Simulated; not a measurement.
# Co2, PBE: a self-consistent calculation at fixed positions

Program: an electronic-structure code (development build), plane waves with its own PAW datasets. The system is an isolated atom, molecule or cluster in a periodic box.

## Input

Lengths are in Å, energies in eV and positions fractional. Keys for the starting density, mixing and convergence are left out.

```yaml
crystal:
  lattice:
    - [10.244217, 0.0, 0.0]
    - [0.0, 9.155064, 0.0]
    - [0.0, 0.0, 9.487468]
  atoms:
    - { symbol: Co, position: [0.363356, 0.17381, 0.598385] }
    - { symbol: Co, position: [0.180564, 0.047462, 0.698512] }
kpoints:
  mp_grid: { grid: [1, 1, 1], shift: [0.0, 0.0, 0.0] }
magnetization:
  spin_polarized: false
scf:
  occupations: { method: fermi_dirac }
  lower_state_search: "off"
hamiltonian:
  pseudopotentials: { kind: paw }
  xc: pbe
basis:
  ecutwfc: 420
```

## Result

- Free energy: -10242.6901 eV per cell, -5121.3451 eV per atom (its zero depends on the PAW datasets)
- Energy extrapolated to zero smearing: -10242.3229 eV per cell
- Valence electrons: 34
- k-points at the start of the run: 1
- Spin: not polarised

Electrons near each atom are the smooth valence density's integral over a sphere (radii in Å: Co 1.39). The spheres may overlap, only waves up to 11 Å⁻¹ are summed, and the values aren't ionic charges.

| Atom | Electrons |
|---|---|
| Co 1 | 15.91 |
| Co 2 | 15.91 |

Long-wave Fourier components of the smooth valence density, as its integral over the cell times exp(-iG·r), in electrons:

| h k l | d, Å | Re | Im |
|---|---|---|---|
| 1 0 0 | 10.244 | -3.82 | -27.5 |
| 0 0 1 | 9.488 | -18.5 | 25.0 |
| 0 1 0 | 9.155 | 23.1 | -19.3 |
| 1 0 1 | 6.961 | 26.9 | 14.7 |
| 1 0 -1 | 6.961 | -14.5 | 14.2 |
| 1 1 0 | 6.826 | -13.5 | -12.2 |
| 1 -1 0 | 6.826 | 16.5 | -26.4 |
| 0 1 1 | 6.588 | 1.79 | 31.3 |
| 0 1 -1 | 6.588 | -23.4 | -5.66 |
| 1 1 1 | 5.541 | 23.9 | -4.72 |
| 1 1 -1 | 5.541 | -0.90 | 9.03 |
| 1 -1 1 | 5.541 | 11.1 | 28.2 |
| 1 -1 -1 | 5.541 | -26.9 | 2.18 |
| 2 0 0 | 5.122 | -12.2 | 3.46 |

This state isn't known to be the ground state.
